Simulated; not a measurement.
# Sc5Pd4Si6, r2SCAN: a self-consistent calculation at fixed positions

Program: an electronic-structure code (development build), plane waves with its own PAW datasets. The cell is strained, with displaced atoms. It was generated, and needn't be a real material.

## Input

Lengths are in Å, energies in eV and positions fractional. Keys for the starting density, mixing and convergence are left out.

```yaml
crystal:
  lattice:
    - [-2.033874, 4.853367, 6.736915]
    - [4.067124, -0.006452, 0.00445]
    - [2.018526, 4.827258, -6.722784]
  atoms:
    - { symbol: Sc, position: [0.999566, 0.98268, 0.001568] }
    - { symbol: Sc, position: [0.276874, 0.280411, 0.721283] }
    - { symbol: Sc, position: [0.72672, 0.701761, 0.289195] }
    - { symbol: Sc, position: [0.67712, 0.503098, 0.6591] }
    - { symbol: Sc, position: [0.325012, 0.51274, 0.30619] }
    - { symbol: Pd, position: [0.451949, 0.202806, 0.102933] }
    - { symbol: Pd, position: [0.91658, 0.168891, 0.562754] }
    - { symbol: Pd, position: [0.550348, 0.839864, 0.884511] }
    - { symbol: Pd, position: [0.088685, 0.857502, 0.439561] }
    - { symbol: Si, position: [0.731802, 0.342112, 0.023661] }
    - { symbol: Si, position: [0.961881, 0.385137, 0.245445] }
    - { symbol: Si, position: [0.261928, 0.640909, 0.982669] }
    - { symbol: Si, position: [0.013191, 0.600435, 0.738567] }
    - { symbol: Si, position: [0.418989, 0.911999, 0.603546] }
    - { symbol: Si, position: [0.589303, 0.105747, 0.412083] }
kpoints:
  mp_grid: { grid: [3, 5, 3], shift: [0.5, 0.5, 0.5] }
magnetization:
  spin_polarized: false
scf:
  occupations: { method: fermi_dirac }
  lower_state_search: "off"
hamiltonian:
  pseudopotentials: { kind: paw }
  xc: r2scan
basis:
  ecutwfc: 500
```

## Result

- Free energy: -42493.6174 eV per cell, -2832.9078 eV per atom (its zero depends on the PAW datasets)
- Energy extrapolated to zero smearing: -42493.5502 eV per cell
- Valence electrons: 151
- k-points at the start of the run: 23
- Spin: not polarised

Electrons near each atom are the smooth valence density's integral over a sphere (radii in Å: Sc 1.40, Pd 1.40, Si 1.40). The spheres may overlap, only waves up to 11 Å⁻¹ are summed, and the values aren't ionic charges.

| Atom | Electrons |
|---|---|
| Sc 1 | 9.32 |
| Sc 2 | 9.52 |
| Sc 3 | 9.56 |
| Sc 4 | 9.52 |
| Sc 5 | 9.47 |
| Pd 6 | 17.47 |
| Pd 7 | 17.49 |
| Pd 8 | 17.52 |
| Pd 9 | 17.38 |
| Si 10 | 3.55 |
| Si 11 | 3.57 |
| Si 12 | 3.50 |
| Si 13 | 3.55 |
| Si 14 | 3.75 |
| Si 15 | 3.67 |

Long-wave Fourier components of the smooth valence density, as its integral over the cell times exp(-iG·r), in electrons:

| h k l | d, Å | Re | Im |
|---|---|---|---|
| 1 0 0 | 7.871 | -5.12 | 0.54 |
| 0 0 1 | 7.849 | -7.30 | 0.46 |
| 1 0 -1 | 6.732 | -26.7 | -1.48 |
| 1 0 1 | 4.840 | -36.6 | -2.39 |
| 2 0 -1 | 4.076 | 8.43 | 0.40 |
| 1 0 -2 | 4.067 | 15.3 | 1.92 |
| 2 0 0 | 3.935 | 21.2 | 0.06 |
| 0 0 2 | 3.925 | 11.2 | -1.83 |
| 0 1 0 | 3.896 | 13.2 | -1.89 |
| 1 -1 -1 | 3.891 | 13.2 | 2.67 |
| 1 -1 0 | 3.754 | 17.1 | -2.02 |
| 0 1 1 | 3.745 | 8.63 | 2.78 |
| 2 0 -2 | 3.366 | 5.51 | -1.97 |
| 0 1 -1 | 3.280 | 1.01 | -3.58 |

This state isn't known to be the ground state.
